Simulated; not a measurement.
# Tb4SnPbS10, PBE: a self-consistent calculation at fixed positions

Program: an electronic-structure code (development build), plane waves with its own PAW datasets. The cell is a crystal's, with a point defect. It was generated, and needn't be a real material.

## Input

Lengths are in Å, energies in eV and positions fractional. Keys for the starting density, mixing and convergence are left out.

```yaml
crystal:
  lattice:
    - [7.749779, 0.04672, -0.028379]
    - [0.068086, 11.348807, 0.001765]
    - [-0.013995, 0.000597, 3.80003]
  atoms:
    - { symbol: Tb, position: [0.479607, 0.162419, 0.481141] }
    - { symbol: Tb, position: [0.50253, 0.824053, 0.503442] }
    - { symbol: Tb, position: [0.956855, 0.347443, 0.49875] }
    - { symbol: Tb, position: [0.07434, 0.654629, 0.513525] }
    - { symbol: Sn, position: [0.993144, 0.006856, 0.013794] }
    - { symbol: Pb, position: [0.47422, 0.516074, 0.029358] }
    - { symbol: S, position: [0.813651, 0.09133, 0.534011] }
    - { symbol: S, position: [0.191027, 0.897526, 0.524936] }
    - { symbol: S, position: [0.340715, 0.394855, 0.449773] }
    - { symbol: S, position: [0.679158, 0.634406, 0.516299] }
    - { symbol: S, position: [0.159283, 0.205586, 0.034765] }
    - { symbol: S, position: [0.855767, 0.806445, 0.948307] }
    - { symbol: S, position: [0.67539, 0.314792, 0.019062] }
    - { symbol: S, position: [0.330931, 0.699067, 0.948314] }
    - { symbol: S, position: [0.508182, 0.988101, 0.97604] }
    - { symbol: S, position: [0.043324, 0.507248, 0.981462] }
kpoints:
  mp_grid: { grid: [3, 2, 5], shift: [0.5, 0.0, 0.0] }
magnetization:
  spin_polarized: false
scf:
  occupations: { method: methfessel_paxton, width: 0.0531 }
  lower_state_search: "off"
hamiltonian:
  pseudopotentials: { kind: paw }
  xc: pbe
basis:
  ecutwfc: 420
```

## Result

- Free energy: -66721.3986 eV per cell, -4170.0874 eV per atom (its zero depends on the PAW datasets)
- Energy extrapolated to zero smearing: -66721.4024 eV per cell
- Valence electrons: 164
- k-points at the start of the run: 16
- Spin: not polarised

Electrons near each atom are the smooth valence density's integral over a sphere (radii in Å: Tb 1.40, Sn 1.40, Pb 1.40, S 1.32). The spheres may overlap, only waves up to 11 Å⁻¹ are summed, and the values aren't ionic charges.

| Atom | Electrons |
|---|---|
| Tb 1 | 16.81 |
| Tb 2 | 17.06 |
| Tb 3 | 16.80 |
| Tb 4 | 16.98 |
| Sn 5 | 12.20 |
| Pb 6 | 12.18 |
| S 7 | 5.37 |
| S 8 | 5.33 |
| S 9 | 5.39 |
| S 10 | 5.29 |
| S 11 | 5.27 |
| S 12 | 5.21 |
| S 13 | 5.29 |
| S 14 | 5.58 |
| S 15 | 5.41 |
| S 16 | 5.53 |

Long-wave Fourier components of the smooth valence density, as its integral over the cell times exp(-iG·r), in electrons:

| h k l | d, Å | Re | Im |
|---|---|---|---|
| 0 1 0 | 11.348 | -2.35 | 3.47 |
| 1 0 0 | 7.749 | -2.21 | -7.57 |
| 1 1 0 | 6.436 | -1.81 | 1.60 |
| 1 -1 0 | 6.364 | -17.5 | 8.28 |
| 0 2 0 | 5.674 | -6.88 | -2.91 |
| 1 2 0 | 4.604 | -0.45 | 1.97 |
| 1 -2 0 | 4.552 | 12.7 | -2.51 |
| 2 0 0 | 3.875 | 56.6 | 1.45 |
| 0 0 1 | 3.800 | -28.4 | -0.07 |
| 0 3 0 | 3.783 | 3.31 | -2.67 |
| 2 1 0 | 3.680 | 14.9 | 2.07 |
| 2 -1 0 | 3.653 | -10.3 | 4.37 |
| 0 1 1 | 3.604 | -4.79 | 0.42 |
| 0 1 -1 | 3.603 | 8.33 | -2.08 |

This state isn't known to be the ground state.
